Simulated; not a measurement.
# Ho2Ta2O8, r2SCAN: a self-consistent calculation at fixed positions

Program: an electronic-structure code (development build), plane waves with its own PAW datasets. The cell is strained, with displaced atoms. It was generated, and needn't be a real material.

## Input

Lengths are in Å, energies in eV and positions fractional. Keys for the starting density, mixing and convergence are left out.

```yaml
crystal:
  lattice:
    - [5.029302, -0.041046, 0.027121]
    - [-0.043782, 5.426172, -0.092565]
    - [-0.559591, -0.084593, 5.24275]
  atoms:
    - { symbol: Ho, position: [0.50292, 0.691387, 0.24807] }
    - { symbol: Ho, position: [0.518982, 0.256316, 0.760363] }
    - { symbol: Ta, position: [0.017013, 0.216742, 0.221857] }
    - { symbol: Ta, position: [0.98896, 0.795071, 0.740834] }
    - { symbol: O, position: [0.276436, 0.441572, 0.39802] }
    - { symbol: O, position: [0.739985, 0.421119, 0.066675] }
    - { symbol: O, position: [0.74542, 0.566462, 0.593591] }
    - { symbol: O, position: [0.240934, 0.578955, 0.941086] }
    - { symbol: O, position: [0.216689, 0.066761, 0.989298] }
    - { symbol: O, position: [0.740495, 0.998531, 0.476563] }
    - { symbol: O, position: [0.77725, 0.895957, 0.984529] }
    - { symbol: O, position: [0.21099, 0.929264, 0.491721] }
kpoints:
  mp_grid: { grid: [4, 4, 4], shift: [0.5, 0.5, 0.0] }
magnetization:
  spin_polarized: false
scf:
  occupations: { method: fermi_dirac }
  lower_state_search: standard
hamiltonian:
  pseudopotentials: { kind: paw }
  xc: r2scan
total_charge: 1
basis:
  ecutwfc: 500
```

## Result

- Free energy: -47122.0753 eV per cell, -3926.8396 eV per atom (its zero depends on the PAW datasets)
- Energy extrapolated to zero smearing: -47121.7767 eV per cell
- Valence electrons: 115
- k-points at the start of the run: 32
- Spin: not polarised

Electrons near each atom are the smooth valence density's integral over a sphere (radii in Å: Ho 1.40, Ta 1.40, O 0.95). The spheres may overlap, only waves up to 11 Å⁻¹ are summed, and the values aren't ionic charges.

| Atom | Electrons |
|---|---|
| Ho 1 | 19.24 |
| Ho 2 | 18.90 |
| Ta 3 | 11.56 |
| Ta 4 | 12.15 |
| O 5 | 5.83 |
| O 6 | 5.86 |
| O 7 | 5.85 |
| O 8 | 5.77 |
| O 9 | 5.86 |
| O 10 | 5.69 |
| O 11 | 5.84 |
| O 12 | 5.73 |

Long-wave Fourier components of the smooth valence density, as its integral over the cell times exp(-iG·r), in electrons:

| h k l | d, Å | Re | Im |
|---|---|---|---|
| 0 1 0 | 5.423 | -2.23 | 2.61 |
| 0 0 1 | 5.243 | 3.69 | -0.56 |
| 1 0 0 | 5.003 | -13.4 | 2.30 |
| 0 1 -1 | 3.835 | -11.8 | -9.80 |
| 1 0 -1 | 3.818 | 6.12 | -1.54 |
| 1 -1 0 | 3.714 | 15.1 | -2.10 |
| 0 1 1 | 3.707 | 8.66 | 1.61 |
| 1 1 0 | 3.642 | 11.3 | 1.95 |
| 1 0 1 | 3.450 | -2.83 | 0.63 |
| 1 1 -1 | 3.136 | 38.1 | 0.92 |
| 1 -1 -1 | 3.108 | -40.9 | 6.02 |
| 1 -1 1 | 2.959 | 39.1 | -5.39 |
| 1 1 1 | 2.864 | -33.8 | -4.60 |
| 0 2 0 | 2.712 | -10.3 | -2.65 |

This state isn't known to be the ground state.
